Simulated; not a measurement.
# Ca2Cl4O6Hg2Cd2, r2SCAN: a self-consistent calculation at fixed positions

Program: an electronic-structure code (development build), plane waves with its own PAW datasets. The cell is a stack of two films. It was generated, and needn't be a real material.

## Input

Lengths are in Å, energies in eV and positions fractional. Keys for the starting density, mixing and convergence are left out.

```yaml
crystal:
  lattice:
    - [6.221859, 0.016337, -0.056341]
    - [0.01748, 6.223292, -0.033678]
    - [-0.0846, -0.047267, 9.267683]
  atoms:
    - { symbol: Ca, position: [0.111581, 0.199228, 0.121428] }
    - { symbol: Ca, position: [0.600547, 0.665304, 0.377084] }
    - { symbol: Cl, position: [0.379492, 0.472346, 0.139448] }
    - { symbol: Cl, position: [0.795281, 0.849836, 0.122313] }
    - { symbol: Cl, position: [0.899101, 0.336884, 0.371194] }
    - { symbol: Cl, position: [0.315286, 0.979267, 0.369274] }
    - { symbol: O, position: [0.327759, 0.284337, 0.90196] }
    - { symbol: O, position: [0.827436, 0.171359, 0.79478] }
    - { symbol: O, position: [0.399917, 0.042014, 0.623792] }
    - { symbol: O, position: [0.183751, 0.49298, 0.680868] }
    - { symbol: O, position: [0.710911, 0.59616, 0.77342] }
    - { symbol: O, position: [0.134227, 0.733835, 0.935734] }
    - { symbol: Hg, position: [0.515129, 0.33198, 0.706312] }
    - { symbol: Hg, position: [0.010055, 0.42135, 0.870604] }
    - { symbol: Cd, position: [0.539717, 0.876869, 0.902432] }
    - { symbol: Cd, position: [0.9988, 0.890681, 0.69368] }
kpoints:
  mp_grid: { grid: [3, 3, 2], shift: [0.5, 0.5, 0.0] }
magnetization:
  spin_polarized: false
scf:
  occupations: { method: fermi_dirac, width: 0.031 }
  lower_state_search: "off"
hamiltonian:
  pseudopotentials: { kind: paw }
  xc: r2scan
basis:
  ecutwfc: 500
```

## Result

- Free energy: -55575.7404 eV per cell, -3473.4838 eV per atom (its zero depends on the PAW datasets)
- Energy extrapolated to zero smearing: -55575.7100 eV per cell
- Valence electrons: 164
- k-points at the start of the run: 10
- Spin: not polarised

Electrons near each atom are the smooth valence density's integral over a sphere (radii in Å: Ca 1.40, Cl 1.28, O 0.95, Hg 1.40, Cd 1.40). The spheres may overlap, only waves up to 11 Å⁻¹ are summed, and the values aren't ionic charges.

| Atom | Electrons |
|---|---|
| Ca 1 | 8.47 |
| Ca 2 | 8.28 |
| Cl 3 | 6.26 |
| Cl 4 | 6.21 |
| Cl 5 | 6.21 |
| Cl 6 | 6.17 |
| O 7 | 5.50 |
| O 8 | 5.56 |
| O 9 | 5.40 |
| O 10 | 5.44 |
| O 11 | 5.50 |
| O 12 | 5.41 |
| Hg 13 | 18.62 |
| Hg 14 | 18.76 |
| Cd 15 | 18.38 |
| Cd 16 | 18.37 |

Long-wave Fourier components of the smooth valence density, as its integral over the cell times exp(-iG·r), in electrons:

| h k l | d, Å | Re | Im |
|---|---|---|---|
| 0 0 1 | 9.266 | 22.8 | 55.2 |
| 0 1 0 | 6.223 | -2.82 | -4.69 |
| 1 0 0 | 6.221 | 0.18 | -3.11 |
| 1 0 -1 | 5.209 | 8.89 | -6.32 |
| 0 1 -1 | 5.191 | -9.16 | 3.31 |
| 0 1 1 | 5.141 | 1.61 | -1.12 |
| 1 0 1 | 5.122 | 3.23 | 0.20 |
| 0 0 2 | 4.633 | -30.2 | 16.4 |
| 1 1 0 | 4.411 | -15.5 | -1.72 |
| 1 -1 0 | 4.388 | 7.83 | 3.55 |
| 1 1 -1 | 4.015 | 1.60 | -1.93 |
| 1 -1 -1 | 3.974 | -21.9 | 33.6 |
| 1 -1 1 | 3.958 | 6.82 | 18.3 |
| 1 1 1 | 3.952 | -45.9 | 0.86 |

This state isn't known to be the ground state.
